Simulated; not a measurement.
# SbS4Sn3, PBE: a self-consistent calculation at fixed positions

Program: an electronic-structure code (development build), plane waves with its own PAW datasets. The cell is a known structure type with other elements put in, at an estimated volume. It was generated, and needn't be a real material.

## Input

Lengths are in Å, energies in eV and positions fractional. Keys for the starting density, mixing and convergence are left out.

```yaml
crystal:
  lattice:
    - [0.0, 5.8933, 0.0]
    - [5.8933, 0.0, 0.0]
    - [2.94665, 2.94665, -5.8933]
  atoms:
    - { symbol: Sb, position: [0.0, 0.0, 0.0] }
    - { symbol: S, position: [0.375, 0.375, 0.75] }
    - { symbol: S, position: [0.625, 0.125, 0.25] }
    - { symbol: S, position: [0.875, 0.875, 0.75] }
    - { symbol: S, position: [0.125, 0.625, 0.25] }
    - { symbol: Sn, position: [0.75, 0.25, 0.5] }
    - { symbol: Sn, position: [0.25, 0.75, 0.5] }
    - { symbol: Sn, position: [0.5, 0.5, 0.0] }
kpoints:
  mp_grid: { grid: [4, 4, 3], shift: [0.0, 0.0, 0.5] }
magnetization:
  spin_polarized: false
scf:
  occupations: { method: fermi_dirac, width: 0.0356 }
  lower_state_search: "off"
hamiltonian:
  pseudopotentials: { kind: paw }
  xc: pbe
basis:
  ecutwfc: 420
```

## Result

- Free energy: -28162.9640 eV per cell, -3520.3705 eV per atom (its zero depends on the PAW datasets)
- Energy extrapolated to zero smearing: -28162.9579 eV per cell
- Valence electrons: 81
- k-points at the start of the run: 17
- Spin: not polarised

Electrons near each atom are the smooth valence density's integral over a sphere (radii in Å: Sb 1.40, S 1.32, Sn 1.40). The spheres may overlap, only waves up to 11 Å⁻¹ are summed, and the values aren't ionic charges.

| Atom | Electrons |
|---|---|
| Sb 1 | 13.08 |
| S 2 | 5.44 |
| S 3 | 5.44 |
| S 4 | 5.44 |
| S 5 | 5.44 |
| Sn 6 | 12.29 |
| Sn 7 | 12.29 |
| Sn 8 | 12.29 |

Long-wave Fourier components of the smooth valence density, as its integral over the cell times exp(-iG·r), in electrons:

| h k l | d, Å | Re | Im |
|---|---|---|---|
| 0 0 1 | 5.893 | 0.89 | 0.00 |
| 0 1 0 | 5.271 | 0.85 | 0.00 |
| 0 1 1 | 5.271 | 0.85 | 0.00 |
| 1 0 0 | 5.271 | 0.85 | 0.00 |
| 1 0 1 | 5.271 | 0.85 | 0.00 |
| 1 1 1 | 4.167 | 0.80 | 0.00 |
| 1 -1 0 | 4.167 | 0.80 | 0.00 |
| 1 1 0 | 3.402 | 36.6 | 12.8 |
| 1 1 2 | 3.402 | 36.6 | -12.8 |
| 1 -1 1 | 3.402 | 36.6 | 12.8 |
| 1 -1 -1 | 3.402 | 36.6 | -12.8 |
| 0 1 2 | 3.269 | 0.70 | 0.00 |
| 0 1 -1 | 3.269 | 0.70 | 0.00 |
| 1 0 2 | 3.269 | 0.70 | 0.00 |

This state isn't known to be the ground state.
